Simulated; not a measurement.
# As3BTm, r2SCAN: a self-consistent calculation at fixed positions

Program: an electronic-structure code (development build), plane waves with its own PAW datasets. The cell is a known structure type with other elements put in, at an estimated volume. It was generated, and needn't be a real material.

## Input

Lengths are in Å, energies in eV and positions fractional. Keys for the starting density, mixing and convergence are left out.

```yaml
crystal:
  lattice:
    - [4.485079, 0.0, 0.0]
    - [0.0, 4.485079, 0.0]
    - [0.0, 0.0, 4.485079]
  atoms:
    - { symbol: As, position: [0.0, 0.5, 0.5] }
    - { symbol: As, position: [0.5, 0.0, 0.5] }
    - { symbol: As, position: [0.5, 0.5, 0.0] }
    - { symbol: B, position: [0.5, 0.5, 0.5] }
    - { symbol: Tm, position: [0.0, 0.0, 0.0] }
kpoints:
  mp_grid: { grid: [4, 4, 4], shift: [0.5, 0.5, 0.5] }
magnetization:
  spin_polarized: false
scf:
  occupations: { method: fermi_dirac, width: 0.0116 }
  lower_state_search: standard
hamiltonian:
  pseudopotentials: { kind: paw }
  xc: r2scan
basis:
  ecutwfc: 500
```

## Result

- Free energy: -27670.9428 eV per cell, -5534.1886 eV per atom (its zero depends on the PAW datasets)
- Energy extrapolated to zero smearing: -27670.9405 eV per cell
- Valence electrons: 71
- k-points at the start of the run: 4
- Spin: not polarised

Electrons near each atom are the smooth valence density's integral over a sphere (radii in Å: As 1.40, B 1.15, Tm 1.40). The spheres may overlap, only waves up to 11 Å⁻¹ are summed, and the values aren't ionic charges.

| Atom | Electrons |
|---|---|
| As 1 | 14.17 |
| As 2 | 14.17 |
| As 3 | 14.17 |
| B 4 | 2.82 |
| Tm 5 | 20.82 |

Long-wave Fourier components of the smooth valence density, as its integral over the cell times exp(-iG·r), in electrons:

| h k l | d, Å | Re | Im |
|---|---|---|---|
| 0 0 1 | 4.485 | 4.49 | 0.00 |
| 0 1 0 | 4.485 | 4.49 | 0.00 |
| 1 0 0 | 4.485 | 4.49 | 0.00 |
| 0 1 1 | 3.171 | 7.22 | 0.00 |
| 0 1 -1 | 3.171 | 7.22 | 0.00 |
| 1 0 1 | 3.171 | 7.22 | 0.00 |
| 1 0 -1 | 3.171 | 7.22 | 0.00 |
| 1 1 0 | 3.171 | 7.22 | 0.00 |
| 1 -1 0 | 3.171 | 7.22 | 0.00 |
| 1 1 1 | 2.590 | 40.5 | 0.00 |
| 1 1 -1 | 2.590 | 40.5 | 0.00 |
| 1 -1 1 | 2.590 | 40.5 | 0.00 |
| 1 -1 -1 | 2.590 | 40.5 | 0.00 |
| 0 0 2 | 2.243 | 37.6 | 0.00 |

This state isn't known to be the ground state.
